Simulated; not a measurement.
# Ni4F8, r2SCAN: a self-consistent calculation at fixed positions

Program: an electronic-structure code (development build), plane waves with its own PAW datasets. The cell matches entry 9007538 of the Crystallography Open Database, at 1.023 times its volume per atom.

## Input

Lengths are in Å, energies in eV and positions fractional. Keys for the starting density, mixing and convergence are left out.

```yaml
crystal:
  lattice:
    - [4.68487456, 0.0, 0.0]
    - [0.0, 4.68487456, 0.0]
    - [0.0, 0.0, 6.21412368]
  atoms:
    - { symbol: Ni, position: [0.0, 0.0, 0.0] }
    - { symbol: Ni, position: [0.0, 0.0, 0.5] }
    - { symbol: Ni, position: [0.5, 0.5, 0.25] }
    - { symbol: Ni, position: [0.5, 0.5, 0.75] }
    - { symbol: F, position: [0.3012, 0.3012, 0.0] }
    - { symbol: F, position: [0.3012, 0.3012, 0.5] }
    - { symbol: F, position: [0.1988, 0.8012, 0.25] }
    - { symbol: F, position: [0.1988, 0.8012, 0.75] }
    - { symbol: F, position: [0.6988, 0.6988, 0.0] }
    - { symbol: F, position: [0.6988, 0.6988, 0.5] }
    - { symbol: F, position: [0.8012, 0.1988, 0.25] }
    - { symbol: F, position: [0.8012, 0.1988, 0.75] }
kpoints:
  mp_grid: { grid: [4, 4, 3], shift: [0.5, 0.5, 0.0] }
magnetization:
  spin_polarized: true
scf:
  occupations: { method: fermi_dirac }
hamiltonian:
  pseudopotentials: { kind: paw }
  xc: r2scan
basis:
  ecutwfc: 500
```

## Result

- Free energy: -29863.0130 eV per cell, -2488.5844 eV per atom (its zero depends on the PAW datasets)
- Energy extrapolated to zero smearing: -29863.0130 eV per cell
- Valence electrons: 128
- k-points at the start of the run: 24 (the crystal's symmetry wasn't imposed)
- Spin: collinear
- Total spin moment of the cell: about 0.0 μB

Electrons near each atom are the smooth valence density's integral over a sphere (radii in Å: Ni 1.38, F 0.96). The spheres may overlap, only waves up to 11 Å⁻¹ are summed, and the values aren't ionic charges. The spin moments are the program's own, from other spheres that don't overlap.

| Atom | Electrons | Spin moment, μB |
|---|---|---|
| Ni 1 | 17.47 | -1.71 |
| Ni 2 | 17.47 | -1.71 |
| Ni 3 | 17.46 | 1.71 |
| Ni 4 | 17.46 | 1.71 |
| F 5 | 6.76 | 0.03 |
| F 6 | 6.76 | 0.03 |
| F 7 | 6.76 | -0.03 |
| F 8 | 6.76 | -0.03 |
| F 9 | 6.76 | 0.03 |
| F 10 | 6.76 | 0.03 |
| F 11 | 6.76 | -0.03 |
| F 12 | 6.76 | -0.03 |

Long-wave Fourier components of the smooth valence density, as its integral over the cell times exp(-iG·r), in electrons:

| h k l | d, Å | Re | Im |
|---|---|---|---|
| 1 1 0 | 3.313 | 60.3 | 0.00 |
| 1 -1 0 | 3.313 | 60.3 | 0.00 |
| 0 1 2 | 2.589 | 37.2 | 0.00 |
| 0 1 -2 | 2.589 | 37.2 | 0.00 |
| 1 0 2 | 2.589 | 37.2 | 0.00 |
| 1 0 -2 | 2.589 | 37.2 | 0.00 |
| 0 2 0 | 2.342 | 17.4 | 0.00 |
| 2 0 0 | 2.342 | 17.4 | 0.00 |
| 1 1 2 | 2.266 | -32.6 | 0.00 |
| 1 1 -2 | 2.266 | -32.6 | 0.00 |
| 1 -1 2 | 2.266 | 32.6 | 0.00 |
| 1 -1 -2 | 2.266 | 32.6 | 0.00 |
| 1 2 0 | 2.095 | 19.1 | 0.00 |
| 1 -2 0 | 2.095 | -19.1 | 0.00 |

This state isn't known to be the ground state.
